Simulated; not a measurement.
# Rh2H2Cl2, r2SCANh: a self-consistent calculation at fixed positions

Program: an electronic-structure code (development build), plane waves with its own PAW datasets. The cell is a known structure type with other elements put in, then strained and with its atoms displaced. It was generated, and needn't be a real material.

## Input

Lengths are in Å, energies in eV and positions fractional. Keys for the starting density, mixing and convergence are left out.

```yaml
crystal:
  lattice:
    - [3.928649, -0.011589, -0.004526]
    - [-0.011589, 3.921035, -0.000673]
    - [-0.007394, -0.0011, 6.392828]
  atoms:
    - { symbol: Rh, position: [0.991901, 0.538142, 0.268519], spin: 1.0 }
    - { symbol: Rh, position: [0.502472, 0.989391, 0.769762], spin: -1.0 }
    - { symbol: H, position: [0.013386, 0.998304, 0.006683], spin: 0.0 }
    - { symbol: H, position: [0.528863, 0.435135, 0.005978], spin: 0.0 }
    - { symbol: Cl, position: [0.991121, 0.514524, 0.683198], spin: 0.0 }
    - { symbol: Cl, position: [0.518853, 0.006827, 0.317512], spin: 0.0 }
kpoints:
  mp_grid: { grid: [3, 3, 2], shift: [0, 0, 0] }
magnetization:
  spin_polarized: true
scf:
  occupations: { method: methfessel_paxton, width: 0.2762 }
hamiltonian:
  pseudopotentials: { kind: paw }
  xc: r2scanh
basis:
  ecutwfc: 500
```

## Result

The hybrid ran on the mesh above. Its free energy and density were then corrected to a 5×5×3 mesh, by adding the change that an r2SCAN run showed between the two meshes.

- Free energy: -15024.3263 eV per cell, -2504.0544 eV per atom (its zero depends on the PAW datasets)
- Valence electrons: 50
- k-points at the start of the run: 10
- Spin: collinear
- Total spin moment of the cell: about -0.2 μB

Electrons near each atom are the smooth valence density's integral over a sphere (radii in Å: Rh 1.40, H 0.66, Cl 1.28). The spheres may overlap, only waves up to 11 Å⁻¹ are summed, and the values aren't ionic charges. The spin moments are the program's own, from other spheres that don't overlap.

| Atom | Electrons | Spin moment, μB |
|---|---|---|
| Rh 1 | 15.61 | 1.68 |
| Rh 2 | 15.53 | -1.62 |
| H 3 | 0.48 | -0.29 |
| H 4 | 0.48 | 0.28 |
| Cl 5 | 6.21 | -0.07 |
| Cl 6 | 6.21 | 0.07 |

Long-wave Fourier components of the smooth valence density, as its integral over the cell times exp(-iG·r), in electrons:

| h k l | d, Å | Re | Im |
|---|---|---|---|
| 0 0 1 | 6.393 | -3.00 | -0.10 |
| 1 0 0 | 3.929 | 0.05 | 1.75 |
| 0 1 0 | 3.921 | 0.40 | 3.81 |
| 1 0 -1 | 3.350 | -3.42 | 15.3 |
| 1 0 1 | 3.344 | -2.10 | -15.9 |
| 0 1 -1 | 3.343 | 1.29 | -15.8 |
| 0 1 1 | 3.342 | 4.26 | 14.7 |
| 0 0 2 | 3.196 | -25.3 | 5.27 |
| 1 -1 0 | 2.784 | -24.6 | -2.68 |
| 1 1 0 | 2.767 | -24.6 | 2.06 |
| 1 -1 -1 | 2.553 | 5.87 | 0.49 |
| 1 -1 1 | 2.551 | 0.16 | -0.20 |
| 1 1 -1 | 2.541 | 0.64 | -0.23 |
| 1 1 1 | 2.538 | 5.55 | -0.60 |

This state isn't known to be the ground state.
